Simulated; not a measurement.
# Ga2B8, PBE: a self-consistent calculation at fixed positions

Program: an electronic-structure code (development build), plane waves with its own PAW datasets. The cell is a known structure type with other elements put in, then strained and with its atoms displaced. It was generated, and needn't be a real material.

## Input

Lengths are in Å, energies in eV and positions fractional. Keys for the starting density, mixing and convergence are left out.

```yaml
crystal:
  lattice:
    - [4.365479, -0.006394, -0.000437]
    - [-2.188277, 3.75675, 0.010463]
    - [-2.185034, 1.266523, 4.455243]
  atoms:
    - { symbol: Ga, position: [0.985898, 0.990316, 0.015109] }
    - { symbol: Ga, position: [0.498842, 0.490456, 0.505437] }
    - { symbol: B, position: [0.257615, 0.769378, 0.730696] }
    - { symbol: B, position: [0.763199, 0.232393, 0.253703] }
    - { symbol: B, position: [0.912128, 0.746112, 0.729542] }
    - { symbol: B, position: [0.236404, 0.43645, 0.754649] }
    - { symbol: B, position: [0.553828, 0.105761, 0.752013] }
    - { symbol: B, position: [0.065882, 0.248605, 0.242306] }
    - { symbol: B, position: [0.749224, 0.566748, 0.241807] }
    - { symbol: B, position: [0.416035, 0.957951, 0.216863] }
kpoints:
  mp_grid: { grid: [5, 5, 4], shift: [0.0, 0.5, 0.5] }
magnetization:
  spin_polarized: false
scf:
  occupations: { method: fermi_dirac }
  lower_state_search: "off"
hamiltonian:
  pseudopotentials: { kind: paw }
  xc: pbe
basis:
  ecutwfc: 420
```

## Result

- Free energy: -8784.8376 eV per cell, -878.4838 eV per atom (its zero depends on the PAW datasets)
- Energy extrapolated to zero smearing: -8784.7964 eV per cell
- Valence electrons: 50
- k-points at the start of the run: 50
- Spin: not polarised

Electrons near each atom are the smooth valence density's integral over a sphere (radii in Å: Ga 1.40, B 1.15). The spheres may overlap, only waves up to 11 Å⁻¹ are summed, and the values aren't ionic charges.

| Atom | Electrons |
|---|---|
| Ga 1 | 14.28 |
| Ga 2 | 14.22 |
| B 3 | 4.45 |
| B 4 | 4.55 |
| B 5 | 3.49 |
| B 6 | 3.53 |
| B 7 | 3.79 |
| B 8 | 3.83 |
| B 9 | 3.56 |
| B 10 | 3.60 |

Long-wave Fourier components of the smooth valence density, as its integral over the cell times exp(-iG·r), in electrons:

| h k l | d, Å | Re | Im |
|---|---|---|---|
| 0 0 1 | 4.452 | 0.10 | -0.66 |
| 1 -1 -1 | 3.639 | -0.68 | 1.63 |
| 1 0 0 | 3.630 | 0.10 | 0.75 |
| 0 1 0 | 3.608 | 0.32 | -0.60 |
| 1 -1 0 | 3.284 | 15.1 | -0.78 |
| 0 1 1 | 3.280 | 15.2 | -0.72 |
| 1 0 -1 | 3.279 | 14.6 | 2.46 |
| 1 -1 -2 | 2.506 | 19.4 | 1.70 |
| 1 0 1 | 2.502 | 18.9 | -0.69 |
| 0 1 -1 | 2.488 | 19.1 | 2.04 |
| 0 0 2 | 2.226 | 8.10 | -2.86 |
| 2 -1 -1 | 2.183 | 14.6 | 0.93 |
| 0 1 2 | 2.182 | 0.30 | -0.84 |
| 1 -1 1 | 2.178 | 0.24 | 0.17 |

This state isn't known to be the ground state.
